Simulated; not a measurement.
# NiMn3NLa2O2Br2, r2SCAN +U: a self-consistent calculation at fixed positions

Program: an electronic-structure code (development build), plane waves with its own PAW datasets. The cell is a stack of two films. It was generated, and needn't be a real material.

## Input

Lengths are in Å, energies in eV and positions fractional. Keys for the starting density, mixing and convergence are left out.

```yaml
crystal:
  lattice:
    - [4.026359, -0.000479, 0.00126]
    - [0.000575, -4.838481, -0.000902]
    - [0.003311, 0.001973, 10.579479]
  atoms:
    - { symbol: Ni, position: [0.051212, 0.686301, 0.072895], spin: 2.0 }
    - { symbol: Mn, position: [0.534376, 0.926119, 0.222509], spin: 4.5 }
    - { symbol: Mn, position: [0.509425, 0.447303, 0.221835], spin: 4.5 }
    - { symbol: Mn, position: [0.054039, 0.186209, 0.076328], spin: 4.5 }
    - { symbol: "N", position: [0.532294, 0.193796, 0.074693], spin: 0.0 }
    - { symbol: La, position: [0.891344, 0.336759, 0.748422], spin: 0.0 }
    - { symbol: La, position: [0.39072, 0.86264, 0.565199], spin: 0.0 }
    - { symbol: O, position: [0.928534, 0.837622, 0.652816], spin: 0.0 }
    - { symbol: O, position: [0.421488, 0.327661, 0.638654], spin: 0.0 }
    - { symbol: Br, position: [0.922809, 0.341012, 0.424694], spin: 0.0 }
    - { symbol: Br, position: [0.356712, 0.812462, 0.878349], spin: 0.0 }
kpoints:
  mp_grid: { grid: [5, 4, 2], shift: [0.5, 0.0, 0.0] }
magnetization:
  spin_polarized: true
scf:
  occupations: { method: fermi_dirac, width: 0.0125 }
hamiltonian:
  pseudopotentials: { kind: paw }
  xc: r2scan
  hubbard:
    projectors: atomic
    sites:
      - { species: Mn, l: d, u_eff: 6.16 }
      - { species: Ni, l: d, u_eff: 3.64 }
basis:
  ecutwfc: 500
```

## Result

- Free energy: -37196.1434 eV per cell, -3381.4676 eV per atom (its zero depends on the PAW datasets)
- Energy extrapolated to zero smearing: -37196.1433 eV per cell
- Valence electrons: 116
- k-points at the start of the run: 22
- Spin: collinear
- Total spin moment of the cell: about 5.5 μB

Electrons near each atom are the smooth valence density's integral over a sphere (radii in Å: Ni 1.38, Mn 1.40, N 1.02, La 1.40, O 0.95, Br 1.40). The spheres may overlap, only waves up to 11 Å⁻¹ are summed, and the values aren't ionic charges. The spin moments are the program's own, from other spheres that don't overlap.

| Atom | Electrons | Spin moment, μB |
|---|---|---|
| Ni 1 | 17.65 | 0.30 |
| Mn 2 | 14.24 | 4.01 |
| Mn 3 | 14.35 | -3.80 |
| Mn 4 | 14.53 | 3.67 |
| N 5 | 4.96 | -0.07 |
| La 6 | 8.19 | 0.00 |
| La 7 | 8.38 | 0.02 |
| O 8 | 5.78 | 0.00 |
| O 9 | 5.74 | 0.00 |
| Br 10 | 6.16 | 0.05 |
| Br 11 | 6.19 | 0.02 |

Long-wave Fourier components of the smooth valence density, as its integral over the cell times exp(-iG·r), in electrons:

| h k l | d, Å | Re | Im |
|---|---|---|---|
| 0 0 1 | 10.579 | 20.5 | -20.3 |
| 0 0 2 | 5.290 | -6.20 | -43.2 |
| 0 1 0 | 4.838 | -0.06 | 0.32 |
| 0 1 -1 | 4.401 | -0.03 | 0.58 |
| 0 1 1 | 4.399 | -0.82 | 3.79 |
| 1 0 0 | 4.026 | -0.56 | -6.39 |
| 1 0 1 | 3.764 | 14.7 | 5.48 |
| 1 0 -1 | 3.762 | 13.5 | -19.2 |
| 0 1 -2 | 3.571 | 2.50 | 5.85 |
| 0 1 2 | 3.570 | 4.92 | 0.66 |
| 0 0 3 | 3.526 | -1.74 | -7.46 |
| 1 0 2 | 3.205 | 20.7 | -17.2 |
| 1 0 -2 | 3.203 | 32.4 | -5.24 |
| 1 1 0 | 3.095 | 1.13 | 2.47 |

This state isn't known to be the ground state.
